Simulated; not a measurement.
# SrVO3, PBE: a self-consistent calculation at fixed positions

Program: an electronic-structure code (development build), plane waves with its own PAW datasets. The cell is strained, with displaced atoms. It was generated, and needn't be a real material.

## Input

Lengths are in Å, energies in eV and positions fractional. Keys for the starting density, mixing and convergence are left out.

```yaml
crystal:
  lattice:
    - [3.873528, 0.112295, -0.169527]
    - [0.112295, 3.864832, 0.171293]
    - [-0.169527, 0.171293, 3.915178]
  atoms:
    - { symbol: Sr, position: [0.503385, 0.495245, 0.502642] }
    - { symbol: V, position: [0.996976, 0.992774, 0.004793] }
    - { symbol: O, position: [0.493717, 0.001667, 0.006111] }
    - { symbol: O, position: [0.992859, 0.497135, 0.999483] }
    - { symbol: O, position: [0.001509, 0.007153, 0.502412] }
kpoints:
  mp_grid: { grid: [5, 5, 5], shift: [0.0, 0.0, 0.5] }
magnetization:
  spin_polarized: false
scf:
  occupations: { method: fermi_dirac }
  lower_state_search: "off"
hamiltonian:
  pseudopotentials: { kind: paw }
  xc: pbe
basis:
  ecutwfc: 420
```

## Result

- Free energy: -8164.8336 eV per cell, -1632.9667 eV per atom (its zero depends on the PAW datasets)
- Energy extrapolated to zero smearing: -8164.7952 eV per cell
- Valence electrons: 41
- k-points at the start of the run: 63
- Spin: not polarised

Electrons near each atom are the smooth valence density's integral over a sphere (radii in Å: Sr 1.40, V 1.40, O 0.95). The spheres may overlap, only waves up to 11 Å⁻¹ are summed, and the values aren't ionic charges.

| Atom | Electrons |
|---|---|
| Sr 1 | 8.10 |
| V 2 | 13.29 |
| O 3 | 5.72 |
| O 4 | 5.72 |
| O 5 | 5.70 |

Long-wave Fourier components of the smooth valence density, as its integral over the cell times exp(-iG·r), in electrons:

| h k l | d, Å | Re | Im |
|---|---|---|---|
| 0 0 1 | 3.892 | 8.64 | -0.29 |
| 1 0 0 | 3.857 | 8.63 | 0.29 |
| 0 1 0 | 3.848 | 8.62 | -0.12 |
| 1 0 -1 | 2.873 | 7.97 | 0.18 |
| 0 1 1 | 2.871 | 7.97 | 0.14 |
| 1 1 0 | 2.815 | 7.78 | -0.09 |
| 1 -1 0 | 2.641 | 7.23 | -0.57 |
| 1 0 1 | 2.623 | 7.16 | 0.07 |
| 0 1 -1 | 2.619 | 7.14 | 0.92 |
| 1 -1 -1 | 2.325 | -7.49 | -0.46 |
| 1 1 1 | 2.282 | -7.28 | 0.29 |
| 1 1 -1 | 2.280 | -7.29 | 0.23 |
| 1 -1 1 | 2.068 | -6.11 | -0.37 |
| 0 0 2 | 1.946 | 16.3 | -0.69 |

This state isn't known to be the ground state.
